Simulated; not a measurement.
# B5P5, r2SCAN: a self-consistent calculation at fixed positions

Program: an electronic-structure code (development build), plane waves with its own PAW datasets. The cell is a slab in vacuum. It was generated, and needn't be a real material.

## Input

Lengths are in Å, energies in eV and positions fractional. Keys for the starting density, mixing and convergence are left out.

```yaml
crystal:
  lattice:
    - [5.78275, 0.0, 0.0]
    - [0.97534, -3.206655, 0.0]
    - [0.0, 0.0, 18.560248]
  atoms:
    - { symbol: B, position: [0.283965, 0.165443, 0.045803] }
    - { symbol: B, position: [0.739988, 0.433988, 0.120789] }
    - { symbol: B, position: [0.187209, 0.693727, 0.194119] }
    - { symbol: B, position: [0.639164, 0.962586, 0.272281] }
    - { symbol: B, position: [0.090154, 0.234427, 0.345165] }
    - { symbol: P, position: [0.919643, 0.347013, 0.028673] }
    - { symbol: P, position: [0.37502, 0.614735, 0.100907] }
    - { symbol: P, position: [0.822627, 0.869924, 0.177061] }
    - { symbol: P, position: [0.280247, 0.145032, 0.251357] }
    - { symbol: P, position: [0.732671, 0.421458, 0.326369] }
kpoints:
  mp_grid: { grid: [3, 6, 1], shift: [0.0, 0.0, 0.0] }
magnetization:
  spin_polarized: false
scf:
  occupations: { method: fermi_dirac, width: 0.0797 }
  lower_state_search: "off"
hamiltonian:
  pseudopotentials: { kind: paw }
  xc: r2scan
basis:
  ecutwfc: 500
```

## Result

- Free energy: -4574.8029 eV per cell, -457.4803 eV per atom (its zero depends on the PAW datasets)
- Energy extrapolated to zero smearing: -4574.7572 eV per cell
- Valence electrons: 40
- k-points at the start of the run: 10
- Spin: not polarised

Electrons near each atom are the smooth valence density's integral over a sphere (radii in Å: B 1.15, P 1.39). The spheres may overlap, only waves up to 11 Å⁻¹ are summed, and the values aren't ionic charges.

| Atom | Electrons |
|---|---|
| B 1 | 2.70 |
| B 2 | 3.06 |
| B 3 | 2.99 |
| B 4 | 3.01 |
| B 5 | 2.42 |
| P 6 | 4.43 |
| P 7 | 4.92 |
| P 8 | 4.95 |
| P 9 | 4.90 |
| P 10 | 4.72 |

Long-wave Fourier components of the smooth valence density, as its integral over the cell times exp(-iG·r), in electrons:

| h k l | d, Å | Re | Im |
|---|---|---|---|
| 0 0 1 | 18.560 | 12.4 | -28.2 |
| 0 0 2 | 9.280 | -7.47 | -8.30 |
| 0 0 3 | 6.187 | 3.40 | -1.34 |
| 1 0 0 | 5.532 | 1.88 | 1.16 |
| 1 0 1 | 5.302 | 2.01 | -1.31 |
| 1 0 -1 | 5.302 | -0.17 | -1.02 |
| 1 0 2 | 4.752 | 0.01 | -0.13 |
| 1 0 -2 | 4.752 | 3.27 | -1.69 |
| 0 0 4 | 4.640 | 0.41 | -6.51 |
| 1 0 3 | 4.124 | 1.43 | 0.51 |
| 1 0 -3 | 4.124 | 1.43 | 1.21 |
| 0 0 5 | 3.712 | -1.84 | -0.97 |
| 1 0 4 | 3.555 | 0.74 | -0.74 |
| 1 0 -4 | 3.555 | 0.41 | -3.73 |

This state isn't known to be the ground state.
